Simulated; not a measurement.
# PbCrCl3, a composed functional: a self-consistent calculation at fixed positions

Program: an electronic-structure code (development build), plane waves with its own PAW datasets. The cell is a known structure type with other elements put in, at an estimated volume. It was generated, and needn't be a real material.

## Input

Lengths are in Å, energies in eV and positions fractional. Keys for the starting density, mixing and convergence are left out.

```yaml
crystal:
  lattice:
    - [4.78909222, 0.0, 0.0]
    - [0.0, 4.78909222, 0.0]
    - [0.0, 0.0, 5.09691876]
  atoms:
    - { symbol: Pb, position: [0.0, 0.0, 0.0] }
    - { symbol: Cr, position: [0.5, 0.5, 0.539] }
    - { symbol: Cl, position: [0.5, 0.5, 0.114] }
    - { symbol: Cl, position: [0.5, 0.0, 0.617] }
    - { symbol: Cl, position: [0.0, 0.5, 0.617] }
kpoints:
  mp_grid: { grid: [4, 4, 4], shift: [0.0, 0.0, 0.0] }
magnetization:
  spin_polarized: false
scf:
  occupations: { method: fermi_dirac }
  lower_state_search: "off"
hamiltonian:
  pseudopotentials: { kind: paw }
  xc: { exchange: { rpbe: 0.51, rpw86: 0.49 }, correlation: lda }
basis:
  ecutwfc: 420
```

## Result

- Free energy: -18792.6207 eV per cell, -3758.5241 eV per atom (its zero depends on the PAW datasets)
- Energy extrapolated to zero smearing: -18792.4859 eV per cell
- Valence electrons: 49
- k-points at the start of the run: 18
- Spin: not polarised

Electrons near each atom are the smooth valence density's integral over a sphere (radii in Å: Pb 1.40, Cr 1.40, Cl 1.28). The spheres may overlap, only waves up to 11 Å⁻¹ are summed, and the values aren't ionic charges.

| Atom | Electrons |
|---|---|
| Pb 1 | 11.77 |
| Cr 2 | 13.41 |
| Cl 3 | 6.35 |
| Cl 4 | 6.32 |
| Cl 5 | 6.32 |

Long-wave Fourier components of the smooth valence density, as its integral over the cell times exp(-iG·r), in electrons:

| h k l | d, Å | Re | Im |
|---|---|---|---|
| 0 0 1 | 5.097 | -4.87 | 6.63 |
| 0 1 0 | 4.789 | -6.64 | 0.00 |
| 1 0 0 | 4.789 | -6.64 | 0.00 |
| 0 1 1 | 3.490 | 15.3 | 0.37 |
| 0 1 -1 | 3.490 | 15.3 | -0.37 |
| 1 0 1 | 3.490 | 15.3 | 0.37 |
| 1 0 -1 | 3.490 | 15.3 | -0.37 |
| 1 1 0 | 3.386 | 14.3 | 0.00 |
| 1 -1 0 | 3.386 | 14.3 | 0.00 |
| 1 1 1 | 2.821 | 5.39 | -4.36 |
| 1 1 -1 | 2.821 | 5.39 | 4.36 |
| 1 -1 1 | 2.821 | 5.39 | -4.36 |
| 1 -1 -1 | 2.821 | 5.39 | 4.36 |
| 0 0 2 | 2.549 | 14.5 | -12.0 |

This state isn't known to be the ground state.
